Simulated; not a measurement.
# FeO3Au, HSE06: a self-consistent calculation at fixed positions

Program: an electronic-structure code (development build), plane waves with its own PAW datasets. The cell is a known structure type with other elements put in, then strained and with its atoms displaced. It was generated, and needn't be a real material.

## Input

Lengths are in Å, energies in eV and positions fractional. Keys for the starting density, mixing and convergence are left out.

```yaml
crystal:
  lattice:
    - [3.576328, 0.000242, -0.000619]
    - [0.025209, 3.573338, -0.000641]
    - [0.02435, 0.024141, 3.575117]
  atoms:
    - { symbol: Fe, position: [0.512632, 0.524659, 0.517763], spin: 4.0 }
    - { symbol: O, position: [0.963461, 0.505046, 0.510734] }
    - { symbol: O, position: [0.489685, 0.988002, 0.51389] }
    - { symbol: O, position: [0.502704, 0.50049, 0.006754] }
    - { symbol: Au, position: [0.985501, 0.985356, 0.988815] }
kpoints:
  mp_grid: { grid: [5, 5, 5], shift: [0, 0, 0] }
magnetization:
  spin_polarized: true
scf:
  occupations: { method: gaussian, width: 0.1501 }
hamiltonian:
  pseudopotentials: { kind: paw }
  xc: hse06
basis:
  ecutwfc: 420
```

## Result

- Free energy: -19324.2827 eV per cell, -3864.8565 eV per atom (its zero depends on the PAW datasets)
- Energy extrapolated to zero smearing: -19324.2769 eV per cell
- Valence electrons: 53
- k-points at the start of the run: 63
- Spin: collinear
- Total spin moment of the cell: about 4.0 μB

Electrons near each atom are the smooth valence density's integral over a sphere (radii in Å: Fe 1.40, O 0.95, Au 1.40). The spheres may overlap, only waves up to 11 Å⁻¹ are summed, and the values aren't ionic charges. The spin moments are the program's own, from other spheres that don't overlap.

| Atom | Electrons | Spin moment, μB |
|---|---|---|
| Fe 1 | 18.74 | 2.44 |
| O 2 | 5.86 | 0.23 |
| O 3 | 5.83 | 0.22 |
| O 4 | 5.78 | 0.26 |
| Au 5 | 17.68 | 0.33 |

Long-wave Fourier components of the smooth valence density, as its integral over the cell times exp(-iG·r), in electrons:

| h k l | d, Å | Re | Im |
|---|---|---|---|
| 1 0 0 | 3.576 | -3.78 | 3.08 |
| 0 0 1 | 3.575 | -3.59 | 2.84 |
| 0 1 0 | 3.573 | -3.56 | 3.66 |
| 1 0 1 | 2.537 | 15.8 | -0.84 |
| 1 1 0 | 2.537 | 15.7 | -1.98 |
| 0 1 1 | 2.536 | 15.6 | -1.23 |
| 1 0 -1 | 2.520 | 16.1 | -0.16 |
| 0 1 -1 | 2.519 | 16.0 | -0.89 |
| 1 -1 0 | 2.519 | 16.1 | -0.28 |
| 1 1 1 | 2.078 | 8.79 | 5.30 |
| 1 1 -1 | 2.060 | 8.26 | 3.56 |
| 1 -1 1 | 2.059 | 8.39 | 0.98 |
| 1 -1 -1 | 2.059 | 8.44 | -0.79 |
| 2 0 0 | 1.788 | 20.4 | 1.28 |

This state isn't known to be the ground state. A hybrid can settle in a wrong state on a partly filled d or f shell, so these values are doubtful.
